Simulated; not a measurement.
# SH3, revPBE0: a self-consistent calculation at fixed positions

Program: an electronic-structure code (development build), plane waves with its own PAW datasets. The system is an isolated atom, molecule or cluster in a periodic box.

## Input

Lengths are in Å, energies in eV and positions fractional. Keys for the starting density, mixing and convergence are left out.

```yaml
crystal:
  lattice:
    - [10.597761, 0.0, 0.0]
    - [0.0, 10.597761, 0.0]
    - [0.0, 0.0, 10.597761]
  atoms:
    - { symbol: S, position: [0.5, 0.5, 0.5], spin: 1.0 }
    - { symbol: H, position: [0.631526141, 0.5, 0.5] }
    - { symbol: H, position: [0.434236929, 0.61390498, 0.5] }
    - { symbol: H, position: [0.434236929, 0.38609502, 0.5] }
kpoints:
  mp_grid: { grid: [1, 1, 1], shift: [0, 0, 0] }
magnetization:
  spin_polarized: true
scf:
  occupations: { method: fermi_dirac }
hamiltonian:
  pseudopotentials: { kind: paw }
  xc: revpbe0
basis:
  ecutwfc: 420
```

## Result

- Free energy: -949.4956 eV per cell, -237.3739 eV per atom (its zero depends on the PAW datasets)
- Energy extrapolated to zero smearing: -949.4956 eV per cell
- Valence electrons: 9
- k-points at the start of the run: 1
- Spin: collinear
- Total spin moment of the cell: about 1.0 μB

Electrons near each atom are the smooth valence density's integral over a sphere (radii in Å: S 1.32, H 0.66). The spheres may overlap, only waves up to 11 Å⁻¹ are summed, and the values aren't ionic charges. The spin moments are the program's own, from other spheres that don't overlap.

| Atom | Electrons | Spin moment, μB |
|---|---|---|
| S 1 | 5.76 | 0.05 |
| H 2 | 0.71 | 0.10 |
| H 3 | 0.71 | 0.10 |
| H 4 | 0.71 | 0.10 |

Long-wave Fourier components of the smooth valence density, as its integral over the cell times exp(-iG·r), in electrons:

| h k l | d, Å | Re | Im |
|---|---|---|---|
| 0 0 1 | 10.598 | -8.40 | 0.00 |
| 0 1 0 | 10.598 | -7.96 | 0.00 |
| 1 0 0 | 10.598 | -7.96 | -0.07 |
| 0 1 1 | 7.494 | 7.45 | 0.00 |
| 0 1 -1 | 7.494 | 7.45 | 0.00 |
| 1 0 1 | 7.494 | 7.45 | 0.07 |
| 1 0 -1 | 7.494 | 7.45 | 0.07 |
| 1 1 0 | 7.494 | 7.08 | -0.13 |
| 1 -1 0 | 7.494 | 7.08 | -0.13 |
| 1 1 1 | 6.119 | -6.62 | 0.12 |
| 1 1 -1 | 6.119 | -6.62 | 0.12 |
| 1 -1 1 | 6.119 | -6.62 | 0.12 |
| 1 -1 -1 | 6.119 | -6.62 | 0.12 |
| 0 0 2 | 5.299 | 6.91 | 0.00 |

This state isn't known to be the ground state.
